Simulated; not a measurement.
# CBH3, r2SCAN: a self-consistent calculation at fixed positions

Program: an electronic-structure code (development build), plane waves with its own PAW datasets. The system is an isolated atom, molecule or cluster in a periodic box.

## Input

Lengths are in Å, energies in eV and positions fractional. Keys for the starting density, mixing and convergence are left out.

```yaml
crystal:
  lattice:
    - [13.472507, 0.0, 0.0]
    - [0.0, 13.901797, 0.0]
    - [0.0, 0.0, 14.582614]
  atoms:
    - { symbol: C, position: [0.493085832, 0.520188867, 0.446922976] }
    - { symbol: B, position: [0.475564719, 0.469519291, 0.528147063] }
    - { symbol: H, position: [0.558738654, 0.510967968, 0.407670172] }
    - { symbol: H, position: [0.441261346, 0.572364868, 0.425032433] }
    - { symbol: H, position: [0.462437632, 0.427635132, 0.592329828] }
kpoints:
  mp_grid: { grid: [1, 1, 1], shift: [0.0, 0.0, 0.0] }
magnetization:
  spin_polarized: false
scf:
  occupations: { method: gaussian, width: 0.0465 }
  lower_state_search: "off"
hamiltonian:
  pseudopotentials: { kind: paw }
  xc: r2scan
basis:
  ecutwfc: 500
```

## Result

- Free energy: -453.9301 eV per cell, -90.7860 eV per atom (its zero depends on the PAW datasets)
- Energy extrapolated to zero smearing: -453.9301 eV per cell
- Valence electrons: 10
- k-points at the start of the run: 1
- Spin: not polarised

Electrons near each atom are the smooth valence density's integral over a sphere (radii in Å: C 1.06, B 1.15, H 0.66). The spheres may overlap, only waves up to 11 Å⁻¹ are summed, and the values aren't ionic charges.

| Atom | Electrons |
|---|---|
| C 1 | 4.50 |
| B 2 | 3.28 |
| H 3 | 0.88 |
| H 4 | 0.89 |
| H 5 | 0.84 |

Long-wave Fourier components of the smooth valence density, as its integral over the cell times exp(-iG·r), in electrons:

| h k l | d, Å | Re | Im |
|---|---|---|---|
| 0 0 1 | 14.583 | -9.07 | -1.26 |
| 0 1 0 | 13.902 | -9.43 | 0.04 |
| 1 0 0 | 13.473 | -9.53 | -0.83 |
| 0 1 1 | 10.062 | 9.21 | 1.20 |
| 0 1 -1 | 10.062 | 7.90 | -1.29 |
| 1 0 1 | 9.896 | 8.78 | 1.96 |
| 1 0 -1 | 9.896 | 8.52 | -0.43 |
| 1 1 0 | 9.675 | 8.91 | 0.70 |
| 1 -1 0 | 9.675 | 9.08 | 0.77 |
| 1 1 1 | 8.062 | -8.84 | -1.94 |
| 1 1 -1 | 8.062 | -7.34 | 0.65 |
| 1 -1 1 | 8.062 | -7.75 | -1.79 |
| 1 -1 -1 | 8.062 | -8.73 | 0.34 |
| 0 0 2 | 7.291 | 6.62 | 2.19 |

This state isn't known to be the ground state.
